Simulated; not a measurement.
# O6Ga2In2, r2SCAN: a self-consistent calculation at fixed positions

Program: an electronic-structure code (development build), plane waves with its own PAW datasets. The cell matches entry 4031807 of the Crystallography Open Database, at 0.997 times its volume per atom.

## Input

Lengths are in Å, energies in eV and positions fractional. Keys for the starting density, mixing and convergence are left out.

```yaml
crystal:
  lattice:
    - [3.30716925, 0.0, 0.0]
    - [-1.65358463, 2.8640885, 0.0]
    - [0.0, 0.0, 12.02870411]
  atoms:
    - { symbol: O, position: [0.3333, 0.6667, 0.0861] }
    - { symbol: O, position: [0.6666, 0.3333, 0.5861] }
    - { symbol: O, position: [0.3333, 0.6667, 0.4139] }
    - { symbol: O, position: [0.6667, 0.3334, 0.9139] }
    - { symbol: O, position: [0.0, 0.0, 0.25] }
    - { symbol: O, position: [0.0, 0.0, 0.75] }
    - { symbol: Ga, position: [0.3333, 0.6667, 0.25] }
    - { symbol: Ga, position: [0.6666, 0.3333, 0.75] }
    - { symbol: In, position: [0.0, 0.0, 0.0] }
    - { symbol: In, position: [0.0, 0.0, 0.5] }
kpoints:
  mp_grid: { grid: [6, 6, 2], shift: [0.0, 0.0, 0.5] }
magnetization:
  spin_polarized: false
scf:
  occupations: { method: fermi_dirac }
hamiltonian:
  pseudopotentials: { kind: paw }
  xc: r2scan
basis:
  ecutwfc: 500
```

## Result

- Free energy: -22219.7565 eV per cell, -2221.9756 eV per atom (its zero depends on the PAW datasets)
- Energy extrapolated to zero smearing: -22219.7565 eV per cell
- Valence electrons: 88
- k-points at the start of the run: 36
- Spin: not polarised

Electrons near each atom are the smooth valence density's integral over a sphere (radii in Å: O 0.95, Ga 1.40, In 1.40). The spheres may overlap, only waves up to 11 Å⁻¹ are summed, and the values aren't ionic charges.

| Atom | Electrons |
|---|---|
| O 1 | 5.78 |
| O 2 | 5.78 |
| O 3 | 5.78 |
| O 4 | 5.78 |
| O 5 | 5.81 |
| O 6 | 5.81 |
| Ga 7 | 12.95 |
| Ga 8 | 12.95 |
| In 9 | 11.64 |
| In 10 | 11.64 |

Long-wave Fourier components of the smooth valence density, as its integral over the cell times exp(-iG·r), in electrons:

| h k l | d, Å | Re | Im |
|---|---|---|---|
| 0 0 2 | 6.014 | -1.70 | 0.00 |
| 0 0 4 | 3.007 | 31.8 | 0.00 |
| 1 -1 0 | 2.864 | 5.79 | -0.01 |
| 1 0 0 | 2.864 | 5.79 | 0.00 |
| 0 1 0 | 2.864 | 5.80 | 0.00 |
| 1 -1 1 | 2.786 | 22.8 | 0.01 |
| 1 -1 -1 | 2.786 | -22.8 | -0.01 |
| 1 0 1 | 2.786 | -22.8 | 0.00 |
| 1 0 -1 | 2.786 | 22.8 | 0.01 |
| 0 1 1 | 2.786 | 22.8 | 0.00 |
| 0 1 -1 | 2.786 | -22.8 | 0.00 |
| 1 -1 2 | 2.586 | 9.43 | 0.00 |
| 1 -1 -2 | 2.586 | 9.43 | 0.00 |
| 1 0 2 | 2.586 | 9.43 | 0.00 |

This state isn't known to be the ground state.
